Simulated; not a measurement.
# Nd2S4Rb2, PBE: a self-consistent calculation at fixed positions

Program: an electronic-structure code (development build), plane waves with its own PAW datasets. The cell is strained, with displaced atoms. It was generated, and needn't be a real material.

## Input

Lengths are in Å, energies in eV and positions fractional. Keys for the starting density, mixing and convergence are left out.

```yaml
crystal:
  lattice:
    - [6.427958, 3.583023, -0.128623]
    - [-2.153419, 3.601671, -0.004422]
    - [2.029656, 1.119808, 7.577649]
  atoms:
    - { symbol: Nd, position: [0.978388, 0.468571, 0.508391] }
    - { symbol: Nd, position: [0.501924, 0.005243, 0.503978] }
    - { symbol: S, position: [0.2604, 0.486042, 0.712254] }
    - { symbol: S, position: [0.78161, 0.033959, 0.694829] }
    - { symbol: S, position: [0.226377, 0.033495, 0.284789] }
    - { symbol: S, position: [0.740137, 0.484374, 0.324765] }
    - { symbol: Rb, position: [0.999456, 0.966735, 0.99503] }
    - { symbol: Rb, position: [0.501677, 0.563423, 0.004848] }
kpoints:
  mp_grid: { grid: [3, 4, 3], shift: [0.0, 0.0, 0.0] }
magnetization:
  spin_polarized: false
scf:
  occupations: { method: fermi_dirac }
  lower_state_search: "off"
hamiltonian:
  pseudopotentials: { kind: paw }
  xc: pbe
basis:
  ecutwfc: 420
```

## Result

- Free energy: -24815.5187 eV per cell, -3101.9398 eV per atom (its zero depends on the PAW datasets)
- Energy extrapolated to zero smearing: -24814.8782 eV per cell
- Valence electrons: 70
- k-points at the start of the run: 19
- Spin: not polarised

Electrons near each atom are the smooth valence density's integral over a sphere (radii in Å: Nd 1.40, S 1.32, Rb 1.40). The spheres may overlap, only waves up to 11 Å⁻¹ are summed, and the values aren't ionic charges.

| Atom | Electrons |
|---|---|
| Nd 1 | 11.57 |
| Nd 2 | 11.45 |
| S 3 | 5.31 |
| S 4 | 5.42 |
| S 5 | 5.28 |
| S 6 | 5.41 |
| Rb 7 | 7.48 |
| Rb 8 | 7.47 |

Long-wave Fourier components of the smooth valence density, as its integral over the cell times exp(-iG·r), in electrons:

| h k l | d, Å | Re | Im |
|---|---|---|---|
| 0 0 1 | 7.617 | -15.5 | 1.17 |
| 1 0 0 | 7.072 | 1.10 | 1.69 |
| 1 0 1 | 6.086 | -0.43 | -2.39 |
| 1 0 -1 | 4.590 | 0.06 | -3.64 |
| 0 1 0 | 4.194 | 0.33 | -1.18 |
| 1 0 2 | 3.821 | -1.54 | 2.92 |
| 0 0 2 | 3.808 | 15.6 | -0.79 |
| 0 1 -1 | 3.679 | 0.56 | 6.02 |
| 0 1 1 | 3.670 | 0.75 | 5.33 |
| 1 -1 0 | 3.653 | -4.55 | 1.43 |
| 2 0 1 | 3.610 | -4.30 | -1.62 |
| 1 1 0 | 3.563 | -3.95 | -3.42 |
| 2 0 0 | 3.536 | 12.1 | 2.21 |
| 1 -1 1 | 3.498 | 12.1 | -0.36 |

This state isn't known to be the ground state.
